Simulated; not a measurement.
# O12Sr4Ge4, PBE: a self-consistent calculation at fixed positions

Program: an electronic-structure code (development build), plane waves with its own PAW datasets. The cell is a slab in vacuum. It was generated, and needn't be a real material.

## Input

Lengths are in Å, energies in eV and positions fractional. Keys for the starting density, mixing and convergence are left out.

```yaml
crystal:
  lattice:
    - [4.300354, 0.0, 0.0]
    - [-0.113185, 3.987731, 0.0]
    - [0.0, 0.0, 31.53692186]
  atoms:
    - { symbol: O, position: [0.511947, 0.464338, 0.33917106] }
    - { symbol: O, position: [0.540995, 0.454221, 0.46782009] }
    - { symbol: O, position: [0.578394, 0.415655, 0.5956607] }
    - { symbol: O, position: [0.595839, 0.408741, 0.72310966] }
    - { symbol: O, position: [0.029503, 0.489144, 0.27626009] }
    - { symbol: O, position: [0.033982, 0.457094, 0.40363606] }
    - { symbol: O, position: [0.072383, 0.42998, 0.53261944] }
    - { symbol: O, position: [0.08617, 0.409937, 0.6563034] }
    - { symbol: O, position: [0.496689, 0.983704, 0.27702298] }
    - { symbol: O, position: [0.522171, 0.970079, 0.4035513] }
    - { symbol: O, position: [0.555728, 0.934452, 0.53076559] }
    - { symbol: O, position: [0.59123, 0.911297, 0.65761256] }
    - { symbol: Sr, position: [0.03031, 0.962561, 0.33793176] }
    - { symbol: Sr, position: [0.026956, 0.948251, 0.4664552] }
    - { symbol: Sr, position: [0.066101, 0.925461, 0.59416867] }
    - { symbol: Sr, position: [0.096808, 0.898779, 0.72386863] }
    - { symbol: Ge, position: [0.502497, 0.492019, 0.27613137] }
    - { symbol: Ge, position: [0.526389, 0.465031, 0.40317456] }
    - { symbol: Ge, position: [0.567195, 0.431664, 0.53075146] }
    - { symbol: Ge, position: [0.570393, 0.408612, 0.65773107] }
kpoints:
  mp_grid: { grid: [4, 5, 1], shift: [0.0, 0.0, 0.0] }
magnetization:
  spin_polarized: false
scf:
  occupations: { method: fermi_dirac }
hamiltonian:
  pseudopotentials: { kind: paw }
  xc: pbe
basis:
  ecutwfc: 420
```

## Result

- Free energy: -38173.2963 eV per cell, -1908.6648 eV per atom (its zero depends on the PAW datasets)
- Energy extrapolated to zero smearing: -38173.2391 eV per cell
- Valence electrons: 168
- k-points at the start of the run: 11
- Spin: not polarised

Electrons near each atom are the smooth valence density's integral over a sphere (radii in Å: O 0.95, Sr 1.40, Ge 1.40). The spheres may overlap, only waves up to 11 Å⁻¹ are summed, and the values aren't ionic charges.

| Atom | Electrons |
|---|---|
| O 1 | 5.63 |
| O 2 | 5.64 |
| O 3 | 5.64 |
| O 4 | 5.52 |
| O 5 | 5.50 |
| O 6 | 5.58 |
| O 7 | 5.58 |
| O 8 | 5.58 |
| O 9 | 5.57 |
| O 10 | 5.64 |
| O 11 | 5.64 |
| O 12 | 5.64 |
| Sr 13 | 7.96 |
| Sr 14 | 7.96 |
| Sr 15 | 7.97 |
| Sr 16 | 7.91 |
| Ge 17 | 13.01 |
| Ge 18 | 13.15 |
| Ge 19 | 13.18 |
| Ge 20 | 13.24 |

Long-wave Fourier components of the smooth valence density, as its integral over the cell times exp(-iG·r), in electrons:

| h k l | d, Å | Re | Im |
|---|---|---|---|
| 0 0 1 | 31.537 | -105 | -5.89 |
| 0 0 2 | 15.768 | -3.35 | -0.42 |
| 0 0 3 | 10.512 | 35.4 | 7.41 |
| 0 0 4 | 7.884 | 3.18 | -0.20 |
| 0 0 5 | 6.307 | -21.2 | -9.60 |
| 0 0 6 | 5.256 | -4.20 | -0.99 |
| 0 0 7 | 4.505 | 15.7 | 27.3 |
| 1 0 0 | 4.299 | -38.0 | 8.18 |
| 1 0 1 | 4.259 | 18.4 | -0.23 |
| 1 0 -1 | 4.259 | 28.5 | -14.3 |
| 1 0 2 | 4.147 | 6.68 | 3.11 |
| 1 0 -2 | 4.147 | -3.75 | 5.13 |
| 0 1 0 | 3.988 | -36.7 | -12.0 |
| 1 0 3 | 3.979 | -9.37 | -5.95 |

This state isn't known to be the ground state.
